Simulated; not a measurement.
# Cr8As6, r2SCAN: a self-consistent calculation at fixed positions

Program: an electronic-structure code (development build), plane waves with its own PAW datasets. The cell is a slab in vacuum. It was generated, and needn't be a real material.

## Input

Lengths are in Å, energies in eV and positions fractional. Keys for the starting density, mixing and convergence are left out.

```yaml
crystal:
  lattice:
    - [9.46798, 0.0, 0.0]
    - [1.415541, -6.794118, 0.0]
    - [0.0, 0.0, 20.02079379]
  atoms:
    - { symbol: Cr, position: [0.577923, 0.25475, 0.47261653] }
    - { symbol: As, position: [0.682199, 0.555029, 0.50307653] }
    - { symbol: Cr, position: [0.73205, 0.844353, 0.43944211] }
    - { symbol: As, position: [0.976386, 0.724918, 0.42981859] }
    - { symbol: Cr, position: [0.513796, 0.933291, 0.5416559] }
    - { symbol: Cr, position: [0.302746, 0.087489, 0.45576612] }
    - { symbol: As, position: [0.034051, 0.231078, 0.47478692] }
    - { symbol: Cr, position: [0.446064, 0.710978, 0.42455859] }
    - { symbol: As, position: [0.289558, 0.780274, 0.52659331] }
    - { symbol: As, position: [0.382135, 0.241502, 0.57029852] }
    - { symbol: As, position: [0.752769, 0.033055, 0.54596542] }
    - { symbol: Cr, position: [0.020423, 0.890665, 0.54022053] }
    - { symbol: Cr, position: [0.834225, 0.317354, 0.57544141] }
    - { symbol: Cr, position: [0.151614, 0.509237, 0.5014655] }
kpoints:
  mp_grid: { grid: [2, 3, 1], shift: [0.5, 0.0, 0.0] }
magnetization:
  spin_polarized: false
scf:
  occupations: { method: fermi_dirac }
  lower_state_search: "off"
hamiltonian:
  pseudopotentials: { kind: paw }
  xc: r2scan
efield:
  axis: 3
  dipole_correction: true
basis:
  ecutwfc: 500
```

## Result

- Free energy: -56225.5330 eV per cell, -4016.1095 eV per atom (its zero depends on the PAW datasets)
- Energy extrapolated to zero smearing: -56225.0192 eV per cell
- Valence electrons: 202
- k-points at the start of the run: 3
- Spin: not polarised

Electrons near each atom are the smooth valence density's integral over a sphere (radii in Å: Cr 1.40, As 1.40). The spheres may overlap, only waves up to 11 Å⁻¹ are summed, and the values aren't ionic charges.

| Atom | Electrons |
|---|---|
| Cr 1 | 12.99 |
| As 2 | 14.11 |
| Cr 3 | 13.19 |
| As 4 | 14.10 |
| Cr 5 | 13.29 |
| Cr 6 | 13.01 |
| As 7 | 13.99 |
| Cr 8 | 12.86 |
| As 9 | 14.16 |
| As 10 | 13.98 |
| As 11 | 14.34 |
| Cr 12 | 13.06 |
| Cr 13 | 13.06 |
| Cr 14 | 13.07 |

Long-wave Fourier components of the smooth valence density, as its integral over the cell times exp(-iG·r), in electrons:

| h k l | d, Å | Re | Im |
|---|---|---|---|
| 0 0 1 | 20.021 | -190 | 0.49 |
| 0 0 2 | 10.010 | 158 | -1.25 |
| 1 0 0 | 9.269 | -7.36 | 5.36 |
| 1 0 1 | 8.411 | 4.82 | -5.47 |
| 1 0 -1 | 8.411 | 8.50 | -3.34 |
| 1 0 2 | 6.801 | -1.51 | 3.82 |
| 1 0 -2 | 6.801 | -7.95 | -0.23 |
| 0 1 0 | 6.794 | 21.4 | 7.43 |
| 0 0 3 | 6.674 | -113 | 2.36 |
| 0 1 1 | 6.434 | -4.85 | -2.90 |
| 0 1 -1 | 6.434 | -35.2 | -10.4 |
| 1 1 0 | 6.106 | -7.10 | 4.24 |
| 1 1 1 | 5.840 | 4.12 | 2.49 |
| 1 1 -1 | 5.840 | 8.61 | -9.72 |

This state isn't known to be the ground state.
